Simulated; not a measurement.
# Cl4Co2, r2SCAN0: a self-consistent calculation at fixed positions

Program: an electronic-structure code (development build), plane waves with its own PAW datasets. The cell is a known structure type with other elements put in, at an estimated volume. It was generated, and needn't be a real material.

## Input

Lengths are in Å, energies in eV and positions fractional. Keys for the starting density, mixing and convergence are left out.

```yaml
crystal:
  lattice:
    - [0.0, 5.25150898, 0.0]
    - [5.25150898, 0.0, 0.0]
    - [2.62575399, 2.62575399, -5.02483175]
  atoms:
    - { symbol: Cl, position: [0.375, 0.375, 0.75] }
    - { symbol: Cl, position: [0.625, 0.125, 0.25] }
    - { symbol: Cl, position: [0.875, 0.875, 0.75] }
    - { symbol: Cl, position: [0.125, 0.625, 0.25] }
    - { symbol: Co, position: [0.0, 0.0, 0.0], spin: 3.0 }
    - { symbol: Co, position: [0.75, 0.25, 0.5], spin: 3.0 }
kpoints:
  mp_grid: { grid: [2, 2, 2], shift: [0, 0, 0] }
magnetization:
  spin_polarized: true
scf:
  occupations: { method: fermi_dirac }
  lower_state_search: full
hamiltonian:
  pseudopotentials: { kind: paw }
  xc: r2scan0
basis:
  ecutwfc: 500
```

## Result

The hybrid ran on the mesh above. Its free energy and density were then corrected to a 4×4×4 mesh, by adding the change that an r2SCAN run showed between the two meshes.

- Free energy: -14599.7810 eV per cell, -2433.2968 eV per atom (its zero depends on the PAW datasets)
- Valence electrons: 62
- Spin: collinear
- Total spin moment of the cell: about 0.0 μB

Electrons near each atom are the smooth valence density's integral over a sphere (radii in Å: Cl 1.28, Co 1.39). The spheres may overlap, only waves up to 11 Å⁻¹ are summed, and the values aren't ionic charges. The spin moments are the program's own, from other spheres that don't overlap.

| Atom | Electrons | Spin moment, μB |
|---|---|---|
| Cl 1 | 6.34 | 0.00 |
| Cl 2 | 6.34 | 0.00 |
| Cl 3 | 6.34 | 0.00 |
| Cl 4 | 6.34 | 0.00 |
| Co 5 | 16.42 | -2.61 |
| Co 6 | 16.42 | 2.61 |

Long-wave Fourier components of the smooth valence density, as the integral over the cell of the density times exp(-iG·r), in electrons:

| h k l | d, Å | Re | Im |
|---|---|---|---|
| 0 1 0 | 4.654 | 14.5 | -14.5 |
| 1 0 0 | 4.654 | 14.5 | 14.5 |
| 0 1 1 | 4.654 | 14.5 | 14.5 |
| 1 0 1 | 4.654 | 14.5 | -14.5 |
| 1 1 0 | 2.986 | 24.8 | 14.1 |
| 1 -1 -1 | 2.986 | 24.8 | -14.1 |
| 1 1 2 | 2.986 | 24.8 | -14.1 |
| 1 -1 1 | 2.986 | 24.8 | 14.1 |
| 0 1 -1 | 2.824 | 11.9 | 11.9 |
| 1 0 -1 | 2.824 | 11.9 | -11.9 |
| 0 1 2 | 2.824 | 11.9 | -11.9 |
| 1 0 2 | 2.824 | 11.9 | 11.9 |
| 0 2 1 | 2.626 | 12.0 | 0.00 |
| 2 0 1 | 2.626 | 12.0 | 0.00 |

This state isn't known to be the ground state. The atoms' spin moments are those before the correction to the finer mesh.
